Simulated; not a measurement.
# La2Se6Yb2, r2SCAN: a self-consistent calculation at fixed positions

Program: an electronic-structure code (development build), plane waves with its own PAW datasets. The cell is strained, with displaced atoms. It was generated, and needn't be a real material.

## Input

Lengths are in Å, energies in eV and positions fractional. Keys for the starting density, mixing and convergence are left out.

```yaml
crystal:
  lattice:
    - [4.052281, 0.010361, 0.009086]
    - [2.00944, -6.519256, -0.016511]
    - [-0.022217, -0.031939, -9.861933]
  atoms:
    - { symbol: La, position: [0.756437, 0.494901, 0.755129] }
    - { symbol: La, position: [0.266718, 0.484296, 0.253368] }
    - { symbol: Se, position: [0.099492, 0.843766, 0.747095] }
    - { symbol: Se, position: [0.896318, 0.177529, 0.247361] }
    - { symbol: Yb, position: [0.995791, 0.999988, 0.003375] }
    - { symbol: Yb, position: [0.014167, 0.998819, 0.494744] }
    - { symbol: Se, position: [0.367691, 0.279735, 0.941524] }
    - { symbol: Se, position: [0.65749, 0.69842, 0.435773] }
    - { symbol: Se, position: [0.629534, 0.724105, 0.065527] }
    - { symbol: Se, position: [0.343874, 0.302799, 0.557161] }
kpoints:
  mp_grid: { grid: [5, 3, 2], shift: [0.0, 0.0, 0.0] }
magnetization:
  spin_polarized: false
scf:
  occupations: { method: fermi_dirac, width: 0.1148 }
  lower_state_search: standard
hamiltonian:
  pseudopotentials: { kind: paw }
  xc: r2scan
basis:
  ecutwfc: 500
```

## Result

- Free energy: -73030.5375 eV per cell, -7303.0538 eV per atom (its zero depends on the PAW datasets)
- Energy extrapolated to zero smearing: -73030.2882 eV per cell
- Valence electrons: 166
- k-points at the start of the run: 16
- Spin: not polarised

Electrons near each atom are the smooth valence density's integral over a sphere (radii in Å: La 1.40, Se 1.40, Yb 1.40). The spheres may overlap, only waves up to 11 Å⁻¹ are summed, and the values aren't ionic charges.

| Atom | Electrons |
|---|---|
| La 1 | 8.10 |
| La 2 | 8.17 |
| Se 3 | 15.17 |
| Se 4 | 15.30 |
| Yb 5 | 22.06 |
| Yb 6 | 22.01 |
| Se 7 | 15.17 |
| Se 8 | 15.11 |
| Se 9 | 15.13 |
| Se 10 | 15.11 |

Long-wave Fourier components of the smooth valence density, as the integral over the cell of the density times exp(-iG·r), in electrons:

| h k l | d, Å | Re | Im |
|---|---|---|---|
| 0 0 1 | 9.862 | 0.00 | -2.52 |
| 0 1 0 | 6.524 | 26.5 | -1.80 |
| 0 1 1 | 5.457 | -0.68 | 0.09 |
| 0 1 -1 | 5.425 | 8.26 | -1.20 |
| 0 0 2 | 4.931 | 38.1 | 0.29 |
| 0 1 2 | 3.946 | 28.2 | -0.60 |
| 0 1 -2 | 3.922 | 26.0 | 1.19 |
| 1 0 0 | 3.876 | 25.8 | -0.97 |
| 1 1 0 | 3.864 | 29.5 | -2.07 |
| 1 0 -1 | 3.615 | -21.3 | 1.84 |
| 1 1 -1 | 3.601 | 14.2 | 1.30 |
| 1 0 1 | 3.599 | 15.8 | 3.04 |
| 1 1 1 | 3.595 | -13.8 | 1.58 |
| 0 0 3 | 3.287 | -0.50 | -3.97 |

This state isn't known to be the ground state.
